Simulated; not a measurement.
# Ag2Ga2Se4SiF6N2, PBE: a self-consistent calculation at fixed positions

Program: an electronic-structure code (development build), plane waves with its own PAW datasets. The cell is a stack of two films. It was generated, and needn't be a real material.

## Input

Lengths are in Å, energies in eV and positions fractional. Keys for the starting density, mixing and convergence are left out.

```yaml
crystal:
  lattice:
    - [5.979317, 0.05111, 0.062132]
    - [3.046689, 6.444634, 0.141371]
    - [0.099419, 0.158175, 9.557726]
  atoms:
    - { symbol: Ag, position: [0.350217, 0.557456, 0.12104] }
    - { symbol: Ag, position: [0.459889, 0.396103, 0.504007] }
    - { symbol: Ga, position: [0.792531, 0.776403, 0.365715] }
    - { symbol: Ga, position: [0.103422, 0.154706, 0.239936] }
    - { symbol: Se, position: [0.75176, 0.454815, 0.307005] }
    - { symbol: Se, position: [0.413493, 0.071684, 0.415986] }
    - { symbol: Se, position: [0.285508, 0.204679, 0.028811] }
    - { symbol: Se, position: [0.022859, 0.831482, 0.162403] }
    - { symbol: Si, position: [0.920865, 0.008413, 0.848631] }
    - { symbol: F, position: [0.769955, 0.253297, 0.875401] }
    - { symbol: F, position: [0.073919, 0.046224, 0.720785] }
    - { symbol: F, position: [0.646065, 0.073446, 0.720136] }
    - { symbol: F, position: [0.023335, 0.793009, 0.813874] }
    - { symbol: F, position: [0.100389, 0.009735, 0.982942] }
    - { symbol: F, position: [0.666279, 0.033386, 0.966666] }
    - { symbol: "N", position: [0.412355, 0.97395, 0.619885] }
    - { symbol: "N", position: [0.11846, 0.570941, 0.660792] }
kpoints:
  mp_grid: { grid: [4, 3, 2], shift: [0.0, 0.0, 0.0] }
magnetization:
  spin_polarized: false
scf:
  occupations: { method: fermi_dirac }
  lower_state_search: "off"
hamiltonian:
  pseudopotentials: { kind: paw }
  xc: pbe
basis:
  ecutwfc: 420
```

## Result

- Free energy: -50863.3220 eV per cell, -2991.9601 eV per atom (its zero depends on the PAW datasets)
- Energy extrapolated to zero smearing: -50863.0689 eV per cell
- Valence electrons: 184
- k-points at the start of the run: 14
- Spin: not polarised

Electrons near each atom are the smooth valence density's integral over a sphere (radii in Å: Ag 1.40, Ga 1.40, Se 1.40, Si 1.40, F 0.96, N 1.02). The spheres may overlap, only waves up to 11 Å⁻¹ are summed, and the values aren't ionic charges.

| Atom | Electrons |
|---|---|
| Ag 1 | 18.22 |
| Ag 2 | 17.87 |
| Ga 3 | 11.90 |
| Ga 4 | 12.15 |
| Se 5 | 15.06 |
| Se 6 | 15.14 |
| Se 7 | 14.82 |
| Se 8 | 15.34 |
| Si 9 | 9.37 |
| F 10 | 6.84 |
| F 11 | 6.82 |
| F 12 | 6.63 |
| F 13 | 6.92 |
| F 14 | 6.83 |
| F 15 | 6.74 |
| N 16 | 4.21 |
| N 17 | 4.12 |

Long-wave Fourier components of the smooth valence density, as its integral over the cell times exp(-iG·r), in electrons:

| h k l | d, Å | Re | Im |
|---|---|---|---|
| 0 0 1 | 9.552 | 6.52 | -34.2 |
| 0 1 0 | 6.416 | 19.2 | -18.5 |
| 1 1 0 | 5.454 | 10.6 | 22.2 |
| 0 1 1 | 5.410 | 20.3 | 20.7 |
| 1 0 0 | 5.384 | -1.92 | -16.5 |
| 0 1 -1 | 5.245 | 7.28 | -17.7 |
| 1 1 1 | 4.805 | 4.63 | 10.2 |
| 0 0 2 | 4.776 | 0.53 | 0.82 |
| 1 0 1 | 4.699 | 21.8 | -16.3 |
| 1 0 -1 | 4.682 | 33.6 | -15.9 |
| 1 1 -1 | 4.671 | 34.4 | -2.02 |
| 0 1 2 | 3.894 | 7.10 | -7.83 |
| 0 1 -2 | 3.771 | -11.4 | -30.9 |
| 1 1 2 | 3.653 | 2.26 | -1.34 |

This state isn't known to be the ground state.
